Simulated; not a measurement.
# Ti2Se2, a composed functional: a self-consistent calculation at fixed positions

Program: an electronic-structure code (development build), plane waves with its own PAW datasets. The cell matches entry 9008919 of the Crystallography Open Database, at 0.976 times its volume per atom.

## Input

Lengths are in Å, energies in eV and positions fractional. Keys for the starting density, mixing and convergence are left out.

```yaml
crystal:
  lattice:
    - [1.76538, 3.057723, 0.0]
    - [-1.76538, 3.057723, 0.0]
    - [0.0, 0.0, 6.170645]
  atoms:
    - { symbol: Ti, position: [0.0, 0.0, 0.0] }
    - { symbol: Ti, position: [0.0, 0.0, 0.5] }
    - { symbol: Se, position: [0.33333, 0.33334, 0.25] }
    - { symbol: Se, position: [0.66666, 0.66667, 0.75] }
kpoints:
  mp_grid: { grid: [6, 6, 3], shift: [0.0, 0.0, 0.0] }
magnetization:
  spin_polarized: false
scf:
  occupations: { method: fermi_dirac }
  lower_state_search: "off"
hamiltonian:
  pseudopotentials: { kind: paw }
  xc: { exchange: r2scan, correlation: pbe }
basis:
  ecutwfc: 500
```

## Result

- Free energy: -15968.6526 eV per cell, -3992.1631 eV per atom (its zero depends on the PAW datasets)
- Energy extrapolated to zero smearing: -15968.5977 eV per cell
- Valence electrons: 56
- k-points at the start of the run: 14
- Spin: not polarised

Electrons near each atom are the smooth valence density's integral over a sphere (radii in Å: Ti 1.40, Se 1.40). The spheres may overlap, only waves up to 11 Å⁻¹ are summed, and the values aren't ionic charges.

| Atom | Electrons |
|---|---|
| Ti 1 | 11.12 |
| Ti 2 | 11.12 |
| Se 3 | 15.50 |
| Se 4 | 15.50 |

Long-wave Fourier components of the smooth valence density, as its integral over the cell times exp(-iG·r), in electrons:

| h k l | d, Å | Re | Im |
|---|---|---|---|
| 0 0 2 | 3.085 | -7.39 | 0.00 |
| 1 1 0 | 3.058 | 3.81 | 0.00 |
| 0 1 0 | 3.058 | 3.81 | 0.00 |
| 1 0 0 | 3.058 | 3.81 | 0.00 |
| 0 1 1 | 2.740 | -17.7 | 0.00 |
| 0 1 -1 | 2.740 | 17.7 | 0.00 |
| 1 0 1 | 2.740 | -17.7 | 0.00 |
| 1 0 -1 | 2.740 | 17.7 | 0.00 |
| 1 1 1 | 2.740 | 17.7 | 0.00 |
| 1 1 -1 | 2.740 | -17.7 | 0.00 |
| 1 1 2 | 2.172 | 19.1 | 0.00 |
| 1 1 -2 | 2.172 | 19.1 | 0.00 |
| 0 1 2 | 2.172 | 19.1 | 0.00 |
| 0 1 -2 | 2.172 | 19.1 | 0.00 |

This state isn't known to be the ground state.
